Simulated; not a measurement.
# Fe8Yb4, PBE: a self-consistent calculation at fixed positions

Program: an electronic-structure code (development build), plane waves with its own PAW datasets. The cell matches entry 1523366 of the Crystallography Open Database, at 1.005 times its volume per atom.

## Input

Lengths are in Å, energies in eV and positions fractional. Keys for the starting density, mixing and convergence are left out.

```yaml
crystal:
  lattice:
    - [0.0, 3.62521987, 3.62521987]
    - [3.62521987, 0.0, 3.62521987]
    - [7.25043974, 7.25043974, 0.0]
  atoms:
    - { symbol: Fe, position: [0.625, 0.625, 0.3125] }
    - { symbol: Fe, position: [0.625, 0.625, 0.8125] }
    - { symbol: Fe, position: [0.125, 0.625, 0.3125] }
    - { symbol: Fe, position: [0.125, 0.625, 0.8125] }
    - { symbol: Fe, position: [0.625, 0.625, 0.0625] }
    - { symbol: Fe, position: [0.625, 0.625, 0.5625] }
    - { symbol: Fe, position: [0.625, 0.125, 0.3125] }
    - { symbol: Fe, position: [0.625, 0.125, 0.8125] }
    - { symbol: Yb, position: [0.0, 0.0, 0.0] }
    - { symbol: Yb, position: [0.0, 0.0, 0.5] }
    - { symbol: Yb, position: [0.25, 0.25, 0.125] }
    - { symbol: Yb, position: [0.25, 0.25, 0.625] }
kpoints:
  mp_grid: { grid: [4, 4, 2], shift: [0.0, 0.0, 0.5] }
magnetization:
  spin_polarized: true
scf:
  occupations: { method: fermi_dirac }
hamiltonian:
  pseudopotentials: { kind: paw }
  xc: pbe
basis:
  ecutwfc: 420
```

## Result

- Free energy: -91023.2741 eV per cell, -7585.2728 eV per atom (its zero depends on the PAW datasets)
- Energy extrapolated to zero smearing: -91022.8157 eV per cell
- Valence electrons: 224
- k-points at the start of the run: 16 (the crystal's symmetry wasn't imposed)
- Spin: collinear

Electrons near each atom are the smooth valence density's integral over a sphere (radii in Å: Fe 1.40, Yb 1.40). The spheres may overlap, only waves up to 11 Å⁻¹ are summed, and the values aren't ionic charges. The spin moments are the program's own, from other spheres that don't overlap.

| Atom | Electrons | Spin moment, μB |
|---|---|---|
| Fe 1 | 15.74 | 2.01 |
| Fe 2 | 15.74 | 2.01 |
| Fe 3 | 15.74 | 2.01 |
| Fe 4 | 15.74 | 2.01 |
| Fe 5 | 15.75 | 1.88 |
| Fe 6 | 15.75 | 1.88 |
| Fe 7 | 15.74 | 2.01 |
| Fe 8 | 15.74 | 2.01 |
| Yb 9 | 22.24 | 0.16 |
| Yb 10 | 22.24 | 0.16 |
| Yb 11 | 22.24 | 0.16 |
| Yb 12 | 22.24 | 0.16 |

Long-wave Fourier components of the smooth valence density, as its integral over the cell times exp(-iG·r), in electrons:

| h k l | d, Å | Re | Im |
|---|---|---|---|
| 0 0 2 | 4.186 | 0.89 | -0.89 |
| 0 1 0 | 4.186 | 0.89 | -0.89 |
| 1 0 0 | 4.186 | 0.89 | -0.89 |
| 1 1 2 | 4.186 | 0.89 | 0.89 |
| 0 1 -2 | 2.563 | 59.1 | 0.00 |
| 1 0 -2 | 2.563 | 59.1 | 0.00 |
| 1 1 4 | 2.563 | 59.1 | 0.00 |
| 1 2 2 | 2.563 | 59.1 | 0.00 |
| 1 -1 0 | 2.563 | 59.1 | 0.00 |
| 2 1 2 | 2.563 | 59.1 | 0.00 |
| 0 1 4 | 2.186 | 51.6 | 51.6 |
| 0 2 2 | 2.186 | 51.6 | 51.6 |
| 1 0 4 | 2.186 | 51.6 | 51.6 |
| 1 1 -2 | 2.186 | 51.6 | -51.6 |

This state isn't known to be the ground state.
